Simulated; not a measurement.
# B4Fe4, r2SCAN: a self-consistent calculation at fixed positions

Program: an electronic-structure code (development build), plane waves with its own PAW datasets. The cell is disordered. It was generated, and needn't be a real material.

## Input

Lengths are in Å, energies in eV and positions fractional. Keys for the starting density, mixing and convergence are left out.

```yaml
crystal:
  lattice:
    - [4.176513, -1.138235, 1.087444]
    - [0.382116, 4.592902, -0.238359]
    - [-0.53905, 0.188016, 4.7407]
  atoms:
    - { symbol: B, position: [0.827313, 0.601606, 0.296381] }
    - { symbol: B, position: [0.668996, 0.843628, 0.907623] }
    - { symbol: B, position: [0.144067, 0.943602, 0.160892] }
    - { symbol: B, position: [0.248555, 0.614459, 0.914246] }
    - { symbol: Fe, position: [0.710172, 0.092264, 0.384146] }
    - { symbol: Fe, position: [0.636434, 0.344571, 0.923558] }
    - { symbol: Fe, position: [0.121956, 0.134825, 0.728715] }
    - { symbol: Fe, position: [0.306477, 0.605005, 0.418131] }
kpoints:
  mp_grid: { grid: [4, 4, 4], shift: [0.0, 0.5, 0.5] }
magnetization:
  spin_polarized: false
scf:
  occupations: { method: cold, width: 0.0296 }
  lower_state_search: "off"
hamiltonian:
  pseudopotentials: { kind: paw }
  xc: r2scan
basis:
  ecutwfc: 500
```

## Result

- Free energy: -18558.8678 eV per cell, -2319.8585 eV per atom (its zero depends on the PAW datasets)
- Energy extrapolated to zero smearing: -18558.8679 eV per cell
- Valence electrons: 76
- k-points at the start of the run: 32
- Spin: not polarised

Electrons near each atom are the smooth valence density's integral over a sphere (radii in Å: B 1.15, Fe 1.40). The spheres may overlap, only waves up to 11 Å⁻¹ are summed, and the values aren't ionic charges.

| Atom | Electrons |
|---|---|
| B 1 | 2.54 |
| B 2 | 2.44 |
| B 3 | 2.56 |
| B 4 | 2.56 |
| Fe 5 | 15.51 |
| Fe 6 | 15.62 |
| Fe 7 | 15.57 |
| Fe 8 | 15.55 |

Long-wave Fourier components of the smooth valence density, as the integral over the cell of the density times exp(-iG·r), in electrons:

| h k l | d, Å | Re | Im |
|---|---|---|---|
| 0 0 1 | 4.737 | -7.77 | 2.49 |
| 0 1 0 | 4.532 | 1.88 | -15.6 |
| 1 0 0 | 4.349 | -5.84 | 1.21 |
| 1 -1 0 | 3.481 | -3.31 | 8.72 |
| 1 0 1 | 3.423 | 4.09 | 16.4 |
| 0 1 1 | 3.279 | 7.40 | -4.74 |
| 0 1 -1 | 3.271 | -18.2 | -9.87 |
| 1 0 -1 | 3.022 | -8.77 | 1.77 |
| 1 -1 1 | 2.946 | 16.3 | -7.02 |
| 1 1 0 | 2.879 | 23.3 | 6.44 |
| 1 -1 -1 | 2.683 | -6.14 | -37.8 |
| 1 1 1 | 2.558 | 17.0 | -11.4 |
| 1 1 -1 | 2.374 | -17.3 | -6.39 |
| 0 0 2 | 2.368 | 1.92 | 24.6 |

This state isn't known to be the ground state. Spin polarisation was switched off, and a magnetic state may lie much lower.
